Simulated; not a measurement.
# Bi2Au2Sr2, a composed functional: a self-consistent calculation at fixed positions

Program: an electronic-structure code (development build), plane waves with its own PAW datasets. The cell is a known structure type with other elements put in, at an estimated volume. It was generated, and needn't be a real material.

## Input

Lengths are in Å, energies in eV and positions fractional. Keys for the starting density, mixing and convergence are left out.

```yaml
crystal:
  lattice:
    - [2.404558, 4.164817, 0.0]
    - [-2.404558, 4.164817, 0.0]
    - [0.0, 0.0, 9.095588]
  atoms:
    - { symbol: Bi, position: [0.3333, 0.3334, 0.75] }
    - { symbol: Bi, position: [0.6666, 0.6667, 0.25] }
    - { symbol: Au, position: [0.0, 0.0, 0.0] }
    - { symbol: Au, position: [0.0, 0.0, 0.5] }
    - { symbol: Sr, position: [0.3333, 0.3334, 0.25] }
    - { symbol: Sr, position: [0.6666, 0.6667, 0.75] }
kpoints:
  mp_grid: { grid: [3, 3, 1], shift: [0, 0, 0] }
magnetization:
  spin_polarized: false
scf:
  occupations: { method: methfessel_paxton, width: 0.2127 }
hamiltonian:
  pseudopotentials: { kind: paw }
  xc:
    exchange: pbe
    correlation: pbe
    exx: [{ coeff: 0.208, omega: 1.022 }, { coeff: 0.122 }]
basis:
  ecutwfc: 420
```

## Result

The hybrid ran on the mesh above. Its free energy and density were then corrected to a 4×4×2 mesh, by adding the change that a PBE run showed between the two meshes.

- Free energy: -58186.0457 eV per cell, -9697.6743 eV per atom (its zero depends on the PAW datasets)
- Valence electrons: 88
- k-points at the start of the run: 4
- Spin: not polarised

Electrons near each atom are the smooth valence density's integral over a sphere (radii in Å: Bi 1.40, Au 1.40, Sr 1.40). The spheres may overlap, only waves up to 11 Å⁻¹ are summed, and the values aren't ionic charges.

| Atom | Electrons |
|---|---|
| Bi 1 | 13.04 |
| Bi 2 | 13.04 |
| Au 3 | 17.66 |
| Au 4 | 17.66 |
| Sr 5 | 8.28 |
| Sr 6 | 8.28 |

Long-wave Fourier components of the smooth valence density, as its integral over the cell times exp(-iG·r), in electrons:

| h k l | d, Å | Re | Im |
|---|---|---|---|
| 0 0 2 | 4.548 | -5.27 | 0.00 |
| 1 1 0 | 4.165 | 12.6 | 0.00 |
| 0 1 0 | 4.165 | 12.6 | 0.01 |
| 1 0 0 | 4.165 | 12.6 | -0.01 |
| 1 1 1 | 3.787 | -6.90 | 0.00 |
| 1 1 -1 | 3.787 | 6.90 | 0.00 |
| 0 1 1 | 3.787 | 6.90 | 0.00 |
| 0 1 -1 | 3.787 | -6.90 | 0.00 |
| 1 0 1 | 3.787 | 6.90 | 0.00 |
| 1 0 -1 | 3.787 | -6.90 | 0.00 |
| 1 1 2 | 3.071 | 36.8 | 0.00 |
| 1 1 -2 | 3.071 | 36.8 | 0.00 |
| 0 1 2 | 3.071 | 36.8 | 0.00 |
| 0 1 -2 | 3.071 | 36.8 | 0.00 |

This state isn't known to be the ground state.
